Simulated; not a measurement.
# F6CoSn, r2SCAN +U: a self-consistent calculation at fixed positions

Program: an electronic-structure code (development build), plane waves with its own PAW datasets. The cell is strained, with displaced atoms. It was generated, and needn't be a real material. It carries a charge of +1 e.

## Input

Lengths are in Å, energies in eV and positions fractional. Keys for the starting density, mixing and convergence are left out.

```yaml
crystal:
  lattice:
    - [5.309545, -0.013493, 0.065407]
    - [-2.666458, 4.625075, -0.029653]
    - [0.066084, -3.075743, 4.685918]
  atoms:
    - { symbol: F, position: [0.397953, 0.210406, 0.25524] }
    - { symbol: F, position: [0.039927, 0.456212, 0.270534] }
    - { symbol: F, position: [0.791595, 0.844606, 0.259898] }
    - { symbol: F, position: [0.586616, 0.765848, 0.765712] }
    - { symbol: F, position: [0.978462, 0.555147, 0.741645] }
    - { symbol: F, position: [0.178907, 0.144396, 0.729991] }
    - { symbol: Co, position: [0.497387, 0.977341, 0.48009] }
    - { symbol: Sn, position: [0.018265, 0.034611, 0.035365] }
kpoints:
  mp_grid: { grid: [4, 5, 4], shift: [0.5, 0.0, 0.5] }
magnetization:
  spin_polarized: true
scf:
  occupations: { method: fermi_dirac }
hamiltonian:
  pseudopotentials: { kind: paw }
  xc: r2scan
  hubbard:
    projectors: all-electron-ortho-atomic
    sites: [{ species: Co, l: d, u_eff: 2.36 }]
total_charge: 1
basis:
  ecutwfc: 500
```

## Result

- Free energy: -16030.2461 eV per cell, -2003.7808 eV per atom (its zero depends on the PAW datasets)
- Energy extrapolated to zero smearing: -16030.1644 eV per cell
- Valence electrons: 72
- k-points at the start of the run: 40
- Spin: collinear
- Total spin moment of the cell: about 4.0 μB

Electrons near each atom are the smooth valence density's integral over a sphere (radii in Å: F 0.96, Co 1.39, Sn 1.40). The spheres may overlap, only waves up to 11 Å⁻¹ are summed, and the values aren't ionic charges. The spin moments are the program's own, from other spheres that don't overlap.

| Atom | Electrons | Spin moment, μB |
|---|---|---|
| F 1 | 6.72 | 0.04 |
| F 2 | 6.71 | 0.07 |
| F 3 | 6.69 | 0.09 |
| F 4 | 6.58 | 0.23 |
| F 5 | 6.54 | 0.32 |
| F 6 | 6.59 | 0.21 |
| Co 7 | 15.22 | 2.86 |
| Sn 8 | 12.58 | 0.00 |

Eigenvalues of the Hubbard occupation matrices (spin up; spin down):

- Co 7 3d: 1.00 1.00 1.00 1.00 1.00; 0.01 0.04 0.07 0.89 0.98

Long-wave Fourier components of the smooth valence density, as the integral over the cell of the density times exp(-iG·r), in electrons:

| h k l | d, Å | Re | Im |
|---|---|---|---|
| 0 0 1 | 4.687 | -5.95 | -4.18 |
| 1 0 0 | 4.394 | 2.25 | -2.19 |
| 0 1 -1 | 4.386 | 2.53 | 1.51 |
| 1 -1 0 | 4.356 | 2.36 | 3.60 |
| 1 -1 1 | 3.894 | 20.9 | -0.34 |
| 0 1 0 | 3.862 | 20.2 | 0.67 |
| 1 0 -1 | 3.806 | 18.5 | -0.42 |
| 1 0 1 | 2.822 | 19.3 | 0.72 |
| 0 1 -2 | 2.795 | 22.8 | 0.72 |
| 1 -1 -1 | 2.768 | 20.2 | -0.37 |
| 1 -2 1 | 2.669 | 6.47 | -1.71 |
| 1 1 -1 | 2.657 | 5.58 | -2.84 |
| 2 -1 0 | 2.654 | 3.15 | -0.68 |
| 1 -1 2 | 2.424 | -11.1 | -4.74 |

This state isn't known to be the ground state.
